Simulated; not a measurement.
# Ga3LaPd2, PBE: a self-consistent calculation at fixed positions

Program: an electronic-structure code (development build), plane waves with its own PAW datasets. The cell is strained, with displaced atoms. It was generated, and needn't be a real material.

## Input

Lengths are in Å, energies in eV and positions fractional. Keys for the starting density, mixing and convergence are left out.

```yaml
crystal:
  lattice:
    - [5.34297, 0.011009, 0.004228]
    - [-2.661951, 4.481043, 0.060581]
    - [0.003321, 0.056861, 4.297776]
  atoms:
    - { symbol: Ga, position: [0.457251, 0.961524, 0.562295] }
    - { symbol: Ga, position: [0.496636, 0.511834, 0.471459] }
    - { symbol: Ga, position: [0.000748, 0.517266, 0.512563] }
    - { symbol: La, position: [0.019402, 0.024099, 0.991234] }
    - { symbol: Pd, position: [0.353814, 0.678837, 0.042611] }
    - { symbol: Pd, position: [0.678097, 0.363862, 0.986768] }
kpoints:
  mp_grid: { grid: [4, 4, 4], shift: [0.5, 0.5, 0.5] }
magnetization:
  spin_polarized: false
scf:
  occupations: { method: fermi_dirac }
  lower_state_search: "off"
hamiltonian:
  pseudopotentials: { kind: paw }
  xc: pbe
basis:
  ecutwfc: 420
```

## Result

- Free energy: -31548.2839 eV per cell, -5258.0473 eV per atom (its zero depends on the PAW datasets)
- Energy extrapolated to zero smearing: -31548.2548 eV per cell
- Valence electrons: 86
- k-points at the start of the run: 32
- Spin: not polarised

Electrons near each atom are the smooth valence density's integral over a sphere (radii in Å: Ga 1.40, La 1.40, Pd 1.40). The spheres may overlap, only waves up to 11 Å⁻¹ are summed, and the values aren't ionic charges.

| Atom | Electrons |
|---|---|
| Ga 1 | 12.42 |
| Ga 2 | 12.45 |
| Ga 3 | 12.33 |
| La 4 | 8.28 |
| Pd 5 | 17.63 |
| Pd 6 | 17.49 |

Long-wave Fourier components of the smooth valence density, as its integral over the cell times exp(-iG·r), in electrons:

| h k l | d, Å | Re | Im |
|---|---|---|---|
| 1 0 0 | 4.599 | -19.2 | -2.47 |
| 1 -1 0 | 4.582 | -16.5 | -0.62 |
| 0 1 0 | 4.485 | -20.4 | 5.71 |
| 0 0 1 | 4.297 | 3.77 | 0.75 |
| 1 0 1 | 3.164 | -2.41 | 4.34 |
| 1 -1 -1 | 3.154 | -1.12 | 4.41 |
| 0 1 1 | 3.146 | 4.20 | 2.35 |
| 1 0 -1 | 3.116 | 2.58 | 2.88 |
| 1 -1 1 | 3.115 | 7.07 | -4.88 |
| 0 1 -1 | 3.061 | -1.59 | -8.19 |
| 2 -1 0 | 2.671 | 15.2 | -1.06 |
| 1 1 0 | 2.614 | 15.6 | -9.21 |
| 1 -2 0 | 2.605 | 14.7 | 6.08 |
| 2 0 0 | 2.299 | 16.1 | 5.24 |

This state isn't known to be the ground state.
